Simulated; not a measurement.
# V2Te2, HSE06: a self-consistent calculation at fixed positions

Program: an electronic-structure code (development build), plane waves with its own PAW datasets. The cell is a known structure type with other elements put in, at an estimated volume. It was generated, and needn't be a real material.

## Input

Lengths are in Å, energies in eV and positions fractional. Keys for the starting density, mixing and convergence are left out.

```yaml
crystal:
  lattice:
    - [3.15810685, 0.0, 0.0]
    - [0.0, 4.09602992, 0.0]
    - [0.0, 0.0, 6.96284998]
  atoms:
    - { symbol: V, position: [0.25, 0.75, 0.4527], spin: 2.0 }
    - { symbol: V, position: [0.75, 0.25, 0.5473], spin: 2.0 }
    - { symbol: Te, position: [0.25, 0.25, 0.2213] }
    - { symbol: Te, position: [0.75, 0.75, 0.7787] }
kpoints:
  mp_grid: { grid: [6, 5, 3], shift: [0, 0, 0] }
magnetization:
  spin_polarized: true
scf:
  occupations: { method: fermi_dirac }
hamiltonian:
  pseudopotentials: { kind: paw }
  xc: hse06
basis:
  ecutwfc: 420
```

## Result

- Free energy: -19791.6064 eV per cell, -4947.9016 eV per atom (its zero depends on the PAW datasets)
- Energy extrapolated to zero smearing: -19791.5885 eV per cell
- Valence electrons: 58
- k-points at the start of the run: 24
- Spin: collinear
- Total spin moment of the cell: about 0.0 μB

Electrons near each atom are the smooth valence density's integral over a sphere (radii in Å: V 1.40, Te 1.40). The spheres may overlap, only waves up to 11 Å⁻¹ are summed, and the values aren't ionic charges. The spin moments are the program's own, from other spheres that don't overlap.

| Atom | Electrons | Spin moment, μB |
|---|---|---|
| V 1 | 12.37 | 1.82 |
| V 2 | 12.37 | -1.82 |
| Te 3 | 14.26 | -0.03 |
| Te 4 | 14.26 | 0.03 |

Long-wave Fourier components of the smooth valence density, as the integral over the cell of the density times exp(-iG·r), in electrons:

| h k l | d, Å | Re | Im |
|---|---|---|---|
| 0 0 1 | 6.963 | -17.5 | 0.00 |
| 0 1 1 | 3.530 | -15.5 | 0.00 |
| 0 1 -1 | 3.530 | 15.5 | 0.00 |
| 0 0 2 | 3.481 | -4.41 | 0.00 |
| 1 0 1 | 2.876 | -22.6 | 0.00 |
| 1 0 -1 | 2.876 | 22.6 | 0.00 |
| 0 1 2 | 2.653 | -14.2 | 0.00 |
| 0 1 -2 | 2.653 | 14.2 | 0.00 |
| 1 1 0 | 2.501 | -1.41 | 0.00 |
| 1 -1 0 | 2.501 | 1.41 | 0.00 |
| 1 1 1 | 2.354 | -15.6 | 0.00 |
| 1 1 -1 | 2.354 | -15.6 | 0.00 |
| 1 -1 1 | 2.354 | 15.6 | 0.00 |
| 1 -1 -1 | 2.354 | 15.6 | 0.00 |

This state isn't known to be the ground state.
